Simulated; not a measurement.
# Sm3Li3Hg3, r2SCAN: a self-consistent calculation at fixed positions

Program: an electronic-structure code (development build), plane waves with its own PAW datasets. The cell is a known structure type with other elements put in, then strained and with its atoms displaced. It was generated, and needn't be a real material.

## Input

Lengths are in Å, energies in eV and positions fractional. Keys for the starting density, mixing and convergence are left out.

```yaml
crystal:
  lattice:
    - [3.894013, 6.721125, -0.030543]
    - [-3.751372, 6.638771, 0.012734]
    - [-0.021635, -0.00514, 3.848163]
  atoms:
    - { symbol: Sm, position: [0.59254, 0.402484, 0.48237] }
    - { symbol: Sm, position: [0.396406, 0.98083, 0.48424] }
    - { symbol: Sm, position: [0.983221, 0.617809, 0.479819] }
    - { symbol: Li, position: [0.010274, 0.98163, 0.498223] }
    - { symbol: Li, position: [0.319943, 0.344932, 0.001351] }
    - { symbol: Li, position: [0.667145, 0.663923, 0.063535] }
    - { symbol: Hg, position: [0.260019, 0.765799, 0.978735] }
    - { symbol: Hg, position: [0.746148, 0.98684, 0.981828] }
    - { symbol: Hg, position: [0.005915, 0.230151, 0.983972] }
kpoints:
  mp_grid: { grid: [3, 3, 5], shift: [0.5, 0.5, 0.0] }
magnetization:
  spin_polarized: false
scf:
  occupations: { method: fermi_dirac }
  lower_state_search: standard
hamiltonian:
  pseudopotentials: { kind: paw }
  xc: r2scan
basis:
  ecutwfc: 500
```

## Result

- Free energy: -66860.1187 eV per cell, -7428.9021 eV per atom (its zero depends on the PAW datasets)
- Energy extrapolated to zero smearing: -66859.8637 eV per cell
- Valence electrons: 117
- k-points at the start of the run: 23
- Spin: not polarised

Electrons near each atom are the smooth valence density's integral over a sphere (radii in Å: Sm 1.40, Li 1.40, Hg 1.40). The spheres may overlap, only waves up to 11 Å⁻¹ are summed, and the values aren't ionic charges.

| Atom | Electrons |
|---|---|
| Sm 1 | 13.68 |
| Sm 2 | 13.74 |
| Sm 3 | 13.71 |
| Li 4 | 3.03 |
| Li 5 | 2.77 |
| Li 6 | 2.92 |
| Hg 7 | 18.77 |
| Hg 8 | 18.71 |
| Hg 9 | 18.69 |

Long-wave Fourier components of the smooth valence density, as its integral over the cell times exp(-iG·r), in electrons:

| h k l | d, Å | Re | Im |
|---|---|---|---|
| 1 0 0 | 6.696 | 7.91 | -0.23 |
| 1 1 0 | 6.679 | 10.3 | -3.88 |
| 0 1 0 | 6.574 | 14.0 | 4.95 |
| 2 1 0 | 3.884 | -27.8 | -9.82 |
| 0 0 1 | 3.848 | 14.6 | 0.76 |
| 1 -1 0 | 3.822 | -17.5 | 5.79 |
| 1 2 0 | 3.812 | -20.1 | 1.19 |
| 1 0 -1 | 3.353 | 13.7 | -2.98 |
| 2 0 0 | 3.348 | 1.72 | 2.06 |
| 2 2 0 | 3.339 | -1.33 | -8.41 |
| 1 1 -1 | 3.338 | 14.6 | -4.21 |
| 0 1 1 | 3.333 | 18.2 | 1.82 |
| 1 1 1 | 3.331 | 13.7 | 1.17 |
| 1 0 1 | 3.321 | 15.7 | 1.06 |

This state isn't known to be the ground state.
